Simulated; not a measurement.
# DyO6C3H3, r2SCAN: a self-consistent calculation at fixed positions

Program: an electronic-structure code (development build), plane waves with its own PAW datasets. The cell is a slab in vacuum. It was generated, and needn't be a real material.

## Input

Lengths are in Å, energies in eV and positions fractional. Keys for the starting density, mixing and convergence are left out.

```yaml
crystal:
  lattice:
    - [4.002531, 0.0, 0.0]
    - [1.261642, -6.016073, 0.0]
    - [0.0, 0.0, 21.33819807]
  atoms:
    - { symbol: Dy, position: [0.899854, 0.13407, 0.45732146] }
    - { symbol: O, position: [0.013761, 0.733652, 0.45756057] }
    - { symbol: O, position: [0.802855, 0.31429, 0.55011515] }
    - { symbol: O, position: [0.310357, 0.791713, 0.60165334] }
    - { symbol: O, position: [0.322821, 0.390938, 0.46016075] }
    - { symbol: O, position: [0.445846, 0.0269, 0.39834666] }
    - { symbol: O, position: [0.431152, 0.000777, 0.5164722] }
    - { symbol: C, position: [0.283437, 0.591599, 0.45388212] }
    - { symbol: C, position: [0.007564, 0.362257, 0.59120825] }
    - { symbol: C, position: [0.528056, 0.866867, 0.56852546] }
    - { symbol: H, position: [0.520393, 0.663558, 0.45582586] }
    - { symbol: H, position: [0.272123, 0.32731, 0.57800883] }
    - { symbol: H, position: [0.776488, 0.835081, 0.58326032] }
kpoints:
  mp_grid: { grid: [5, 3, 1], shift: [0.0, 0.0, 0.0] }
magnetization:
  spin_polarized: false
scf:
  occupations: { method: fermi_dirac }
  lower_state_search: standard
hamiltonian:
  pseudopotentials: { kind: paw }
  xc: r2scan
efield:
  axis: 3
  dipole_correction: true
basis:
  ecutwfc: 500
```

## Result

- Free energy: -14822.7549 eV per cell, -1140.2119 eV per atom (its zero depends on the PAW datasets)
- Energy extrapolated to zero smearing: -14822.6025 eV per cell
- Valence electrons: 71
- k-points at the start of the run: 8
- Spin: not polarised

Electrons near each atom are the smooth valence density's integral over a sphere (radii in Å: Dy 1.40, O 0.95, C 1.06, H 0.66). The spheres may overlap, only waves up to 11 Å⁻¹ are summed, and the values aren't ionic charges.

| Atom | Electrons |
|---|---|
| Dy 1 | 17.63 |
| O 2 | 6.00 |
| O 3 | 5.86 |
| O 4 | 5.86 |
| O 5 | 6.07 |
| O 6 | 5.39 |
| O 7 | 5.82 |
| C 8 | 5.79 |
| C 9 | 4.37 |
| C 10 | 5.09 |
| H 11 | 0.84 |
| H 12 | 0.85 |
| H 13 | 0.96 |

Long-wave Fourier components of the smooth valence density, as its integral over the cell times exp(-iG·r), in electrons:

| h k l | d, Å | Re | Im |
|---|---|---|---|
| 0 0 1 | 21.338 | -65.1 | -2.48 |
| 0 0 2 | 10.669 | 49.3 | 5.53 |
| 0 0 3 | 7.113 | -28.8 | -9.30 |
| 0 1 0 | 6.016 | 14.0 | -8.72 |
| 0 1 1 | 5.790 | -16.5 | 5.15 |
| 0 1 -1 | 5.790 | -8.59 | 12.6 |
| 0 0 4 | 5.335 | 9.42 | 13.4 |
| 0 1 2 | 5.240 | 15.3 | -3.19 |
| 0 1 -2 | 5.240 | 2.38 | -15.1 |
| 0 1 3 | 4.593 | -11.2 | 3.04 |
| 0 1 -3 | 4.593 | 2.40 | 14.8 |
| 0 0 5 | 4.268 | 4.50 | -16.9 |
| 0 1 4 | 3.991 | 6.03 | -3.87 |
| 0 1 -4 | 3.991 | -4.31 | -11.5 |

This state isn't known to be the ground state.
